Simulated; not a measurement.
# Cu2Ag2Se2, PBE: a self-consistent calculation at fixed positions

Program: an electronic-structure code (development build), plane waves with its own PAW datasets. The cell is strained, with displaced atoms. It was generated, and needn't be a real material.

## Input

Lengths are in Å, energies in eV and positions fractional. Keys for the starting density, mixing and convergence are left out.

```yaml
crystal:
  lattice:
    - [4.234687, 0.103034, 0.087189]
    - [0.102155, 3.86061, -0.01815]
    - [0.134022, -0.028139, 6.324853]
  atoms:
    - { symbol: Cu, position: [0.249949, 0.722936, 0.101256] }
    - { symbol: Cu, position: [0.756788, 0.256346, 0.885652] }
    - { symbol: Ag, position: [0.231567, 0.240867, 0.445285] }
    - { symbol: Ag, position: [0.723207, 0.770722, 0.545899] }
    - { symbol: Se, position: [0.247807, 0.269411, 0.870413] }
    - { symbol: Se, position: [0.754743, 0.765296, 0.112247] }
kpoints:
  mp_grid: { grid: [4, 5, 3], shift: [0.0, 0.5, 0.5] }
magnetization:
  spin_polarized: false
scf:
  occupations: { method: fermi_dirac }
  lower_state_search: "off"
hamiltonian:
  pseudopotentials: { kind: paw }
  xc: pbe
basis:
  ecutwfc: 420
```

## Result

- Free energy: -39366.6921 eV per cell, -6561.1154 eV per atom (its zero depends on the PAW datasets)
- Energy extrapolated to zero smearing: -39366.6470 eV per cell
- Valence electrons: 108
- k-points at the start of the run: 31
- Spin: not polarised

Electrons near each atom are the smooth valence density's integral over a sphere (radii in Å: Cu 1.40, Ag 1.40, Se 1.40). The spheres may overlap, only waves up to 11 Å⁻¹ are summed, and the values aren't ionic charges.

| Atom | Electrons |
|---|---|
| Cu 1 | 19.29 |
| Cu 2 | 19.29 |
| Ag 3 | 17.93 |
| Ag 4 | 17.92 |
| Se 5 | 15.60 |
| Se 6 | 15.57 |

Long-wave Fourier components of the smooth valence density, as the integral over the cell of the density times exp(-iG·r), in electrons:

| h k l | d, Å | Re | Im |
|---|---|---|---|
| 0 0 1 | 6.321 | 15.9 | 1.38 |
| 1 0 0 | 4.228 | 0.48 | -0.13 |
| 0 1 0 | 3.857 | -0.91 | -0.28 |
| 1 0 1 | 3.584 | -10.0 | -0.95 |
| 1 0 -1 | 3.447 | 13.1 | 0.81 |
| 0 1 -1 | 3.308 | -31.3 | 1.73 |
| 0 1 1 | 3.277 | 21.1 | 0.97 |
| 0 0 2 | 3.160 | 28.6 | 1.82 |
| 1 1 0 | 2.925 | -17.3 | 1.17 |
| 1 -1 0 | 2.780 | 15.9 | 8.71 |
| 1 1 1 | 2.676 | 30.1 | 5.75 |
| 1 1 -1 | 2.633 | 26.6 | 4.25 |
| 1 0 2 | 2.584 | 5.78 | 2.86 |
| 1 -1 1 | 2.578 | -27.4 | -1.46 |

This state isn't known to be the ground state.
